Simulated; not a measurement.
# Cu2S2, PBE: a self-consistent calculation at fixed positions

Program: an electronic-structure code (development build), plane waves with its own PAW datasets. The cell is a known structure type with other elements put in, at an estimated volume. It was generated, and needn't be a real material.

## Input

Lengths are in Å, energies in eV and positions fractional. Keys for the starting density, mixing and convergence are left out.

```yaml
crystal:
  lattice:
    - [5.10122744, 2.55061372, 2.55061372]
    - [2.55061372, 5.10122744, 2.55061372]
    - [2.55061372, 2.55061372, 5.10122744]
  atoms:
    - { symbol: Cu, position: [0.0, 0.0, 0.0], spin: 1.0 }
    - { symbol: Cu, position: [0.5, 0.5, 0.5], spin: 1.0 }
    - { symbol: S, position: [0.25, 0.25, 0.25] }
    - { symbol: S, position: [0.75, 0.75, 0.75] }
kpoints:
  mp_grid: { grid: [6, 6, 6], shift: [0.0, 0.0, 0.0] }
magnetization:
  spin_polarized: true
scf:
  occupations: { method: fermi_dirac, width: 0.0245 }
hamiltonian:
  pseudopotentials: { kind: paw }
  xc: pbe
basis:
  ecutwfc: 420
```

## Result

- Free energy: -15054.4791 eV per cell, -3763.6198 eV per atom (its zero depends on the PAW datasets)
- Energy extrapolated to zero smearing: -15054.4753 eV per cell
- Valence electrons: 50
- k-points at the start of the run: 32
- Spin: collinear, with every site's spin moment under 0.01 μB

Electrons near each atom are the smooth valence density's integral over a sphere (radii in Å: Cu 1.40, S 1.32). The spheres may overlap, only waves up to 11 Å⁻¹ are summed, and the values aren't ionic charges.

| Atom | Electrons |
|---|---|
| Cu 1 | 18.24 |
| Cu 2 | 18.24 |
| S 3 | 5.24 |
| S 4 | 5.24 |

Long-wave Fourier components of the smooth valence density, as its integral over the cell times exp(-iG·r), in electrons:

| h k l | d, Å | Re | Im |
|---|---|---|---|
| 0 1 1 | 2.945 | 23.8 | 0.00 |
| 1 0 1 | 2.945 | 23.8 | 0.00 |
| 1 1 0 | 2.945 | 23.8 | 0.00 |
| 2 2 2 | 2.945 | 23.7 | 0.00 |
| 1 1 2 | 2.551 | 30.4 | 0.00 |
| 1 2 1 | 2.551 | 30.4 | 0.00 |
| 2 1 1 | 2.551 | 30.4 | 0.00 |
| 3 3 2 | 1.804 | 21.8 | 0.00 |
| 0 1 -1 | 1.804 | 21.8 | 0.00 |
| 1 0 -1 | 1.804 | 21.8 | 0.00 |
| 1 -1 0 | 1.804 | 21.8 | 0.00 |
| 3 2 3 | 1.804 | 21.8 | 0.00 |
| 2 3 3 | 1.804 | 21.8 | 0.00 |
| 0 0 2 | 1.538 | 17.7 | 0.00 |

This state isn't known to be the ground state.
